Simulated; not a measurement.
# Bi6Co2, a composed functional: a self-consistent calculation at fixed positions

Program: an electronic-structure code (development build), plane waves with its own PAW datasets. The cell is a known structure type with other elements put in, at an estimated volume. It was generated, and needn't be a real material.

## Input

Lengths are in Å, energies in eV and positions fractional. Keys for the starting density, mixing and convergence are left out.

```yaml
crystal:
  lattice:
    - [3.751929, 0.0, 0.0]
    - [1.875964, -5.925348, 0.0]
    - [0.0, 0.0, -9.954758]
  atoms:
    - { symbol: Bi, position: [0.0778, 0.8444, 0.75] }
    - { symbol: Bi, position: [0.9222, 0.1556, 0.25] }
    - { symbol: Bi, position: [0.3678, 0.2644, 0.9467] }
    - { symbol: Bi, position: [0.6322, 0.7356, 0.4467] }
    - { symbol: Bi, position: [0.6322, 0.7356, 0.0533] }
    - { symbol: Bi, position: [0.3678, 0.2644, 0.5533] }
    - { symbol: Co, position: [0.778, 0.444, 0.75] }
    - { symbol: Co, position: [0.222, 0.556, 0.25] }
kpoints:
  mp_grid: { grid: [5, 3, 2], shift: [0.5, 0.5, 0.5] }
magnetization:
  spin_polarized: false
scf:
  occupations: { method: cold, width: 0.2456 }
  lower_state_search: "off"
hamiltonian:
  pseudopotentials: { kind: paw }
  xc: { exchange: { rpbe: 0.49, pbe: 0.51 }, correlation: lda }
basis:
  ecutwfc: 420
```

## Result

- Free energy: -85326.8638 eV per cell, -10665.8580 eV per atom (its zero depends on the PAW datasets)
- Energy extrapolated to zero smearing: -85326.9040 eV per cell
- Valence electrons: 124
- k-points at the start of the run: 8
- Spin: not polarised

Electrons near each atom are the smooth valence density's integral over a sphere (radii in Å: Bi 1.40, Co 1.39). The spheres may overlap, only waves up to 11 Å⁻¹ are summed, and the values aren't ionic charges.

| Atom | Electrons |
|---|---|
| Bi 1 | 12.76 |
| Bi 2 | 12.76 |
| Bi 3 | 12.77 |
| Bi 4 | 12.77 |
| Bi 5 | 12.77 |
| Bi 6 | 12.77 |
| Co 7 | 16.28 |
| Co 8 | 16.28 |

Long-wave Fourier components of the smooth valence density, as its integral over the cell times exp(-iG·r), in electrons:

| h k l | d, Å | Re | Im |
|---|---|---|---|
| 0 1 0 | 5.925 | -20.0 | 0.00 |
| 0 1 1 | 5.092 | 6.40 | 0.00 |
| 0 1 -1 | 5.092 | -6.40 | 0.00 |
| 0 0 2 | 4.977 | -17.2 | 0.00 |
| 0 1 2 | 3.811 | 12.6 | 0.00 |
| 0 1 -2 | 3.811 | 12.6 | 0.00 |
| 1 0 0 | 3.577 | -3.88 | 0.00 |
| 1 1 0 | 3.577 | -3.88 | 0.00 |
| 1 0 1 | 3.366 | -9.42 | 0.00 |
| 1 0 -1 | 3.366 | 9.42 | 0.00 |
| 1 1 1 | 3.366 | 9.43 | 0.00 |
| 1 1 -1 | 3.366 | -9.43 | 0.00 |
| 0 2 0 | 2.963 | -17.4 | 0.00 |
| 1 0 2 | 2.905 | -33.9 | 0.00 |

This state isn't known to be the ground state.
